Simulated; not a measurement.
# Cu6Se6, r2SCAN +U: a self-consistent calculation at fixed positions

Program: an electronic-structure code (development build), plane waves with its own PAW datasets. The cell matches entry 9000063 of the Crystallography Open Database, at 1.050 times its volume per atom.

## Input

Lengths are in Å, energies in eV and positions fractional. Keys for the starting density, mixing and convergence are left out.

```yaml
crystal:
  lattice:
    - [4.00216298, 0.0, 0.0]
    - [-2.00108149, 3.4659768, 0.0]
    - [0.0, 0.0, 17.53105926]
  atoms:
    - { symbol: Cu, position: [0.33333, 0.66667, 0.75] }
    - { symbol: Cu, position: [0.66666, 0.33333, 0.25] }
    - { symbol: Cu, position: [0.33333, 0.66667, 0.107] }
    - { symbol: Cu, position: [0.66666, 0.33333, 0.607] }
    - { symbol: Cu, position: [0.33333, 0.66667, 0.393] }
    - { symbol: Cu, position: [0.66667, 0.33334, 0.893] }
    - { symbol: Se, position: [0.33333, 0.66667, 0.25] }
    - { symbol: Se, position: [0.66666, 0.33333, 0.75] }
    - { symbol: Se, position: [0.0, 0.0, 0.066] }
    - { symbol: Se, position: [0.0, 0.0, 0.566] }
    - { symbol: Se, position: [0.0, 0.0, 0.434] }
    - { symbol: Se, position: [0.0, 0.0, 0.934] }
kpoints:
  mp_grid: { grid: [5, 5, 1], shift: [0.0, 0.0, 0.5] }
magnetization:
  spin_polarized: false
scf:
  occupations: { method: fermi_dirac }
  lower_state_search: "off"
hamiltonian:
  pseudopotentials: { kind: paw }
  xc: r2scan
  hubbard:
    projectors: all-electron-ortho-atomic
    sites: [{ species: Cu, l: d, u: 7.55, j: 0.46 }]
basis:
  ecutwfc: 500
```

## Result

- Free energy: -72654.6981 eV per cell, -6054.5582 eV per atom (its zero depends on the PAW datasets)
- Energy extrapolated to zero smearing: -72654.6387 eV per cell
- Valence electrons: 210
- k-points at the start of the run: 5
- Spin: not polarised

Electrons near each atom are the smooth valence density's integral over a sphere (radii in Å: Cu 1.40, Se 1.40). The spheres may overlap, only waves up to 11 Å⁻¹ are summed, and the values aren't ionic charges.

| Atom | Electrons |
|---|---|
| Cu 1 | 18.64 |
| Cu 2 | 18.64 |
| Cu 3 | 18.59 |
| Cu 4 | 18.59 |
| Cu 5 | 18.59 |
| Cu 6 | 18.59 |
| Se 7 | 15.26 |
| Se 8 | 15.26 |
| Se 9 | 15.10 |
| Se 10 | 15.10 |
| Se 11 | 15.10 |
| Se 12 | 15.10 |

Eigenvalues of the Hubbard occupation matrices (for one spin):

- Cu 1 3d: 0.97 0.97 0.99 1.00 1.00
- Cu 2 3d: 0.97 0.97 0.99 1.00 1.00
- Cu 3 3d: 0.98 0.98 0.99 0.99 0.99
- Cu 4 3d: 0.98 0.98 0.99 0.99 0.99
- Cu 5 3d: 0.98 0.98 0.99 0.99 0.99
- Cu 6 3d: 0.98 0.98 0.99 0.99 0.99

Long-wave Fourier components of the smooth valence density, as its integral over the cell times exp(-iG·r), in electrons:

| h k l | d, Å | Re | Im |
|---|---|---|---|
| 0 0 2 | 8.765 | -9.66 | 0.00 |
| 0 0 4 | 4.383 | -4.84 | 0.00 |
| 1 0 0 | 3.466 | -11.3 | 0.00 |
| 1 -1 0 | 3.466 | -11.3 | 0.00 |
| 0 1 0 | 3.466 | -11.3 | 0.00 |
| 1 0 1 | 3.400 | -26.8 | 0.00 |
| 1 0 -1 | 3.400 | 26.8 | 0.00 |
| 1 -1 1 | 3.400 | 26.8 | 0.00 |
| 1 -1 -1 | 3.400 | -26.8 | 0.00 |
| 0 1 1 | 3.400 | 26.8 | 0.00 |
| 0 1 -1 | 3.400 | -26.8 | 0.00 |
| 1 0 2 | 3.223 | 50.2 | 0.00 |
| 1 0 -2 | 3.223 | 50.2 | 0.00 |
| 1 -1 2 | 3.223 | 50.2 | 0.00 |

This state isn't known to be the ground state.
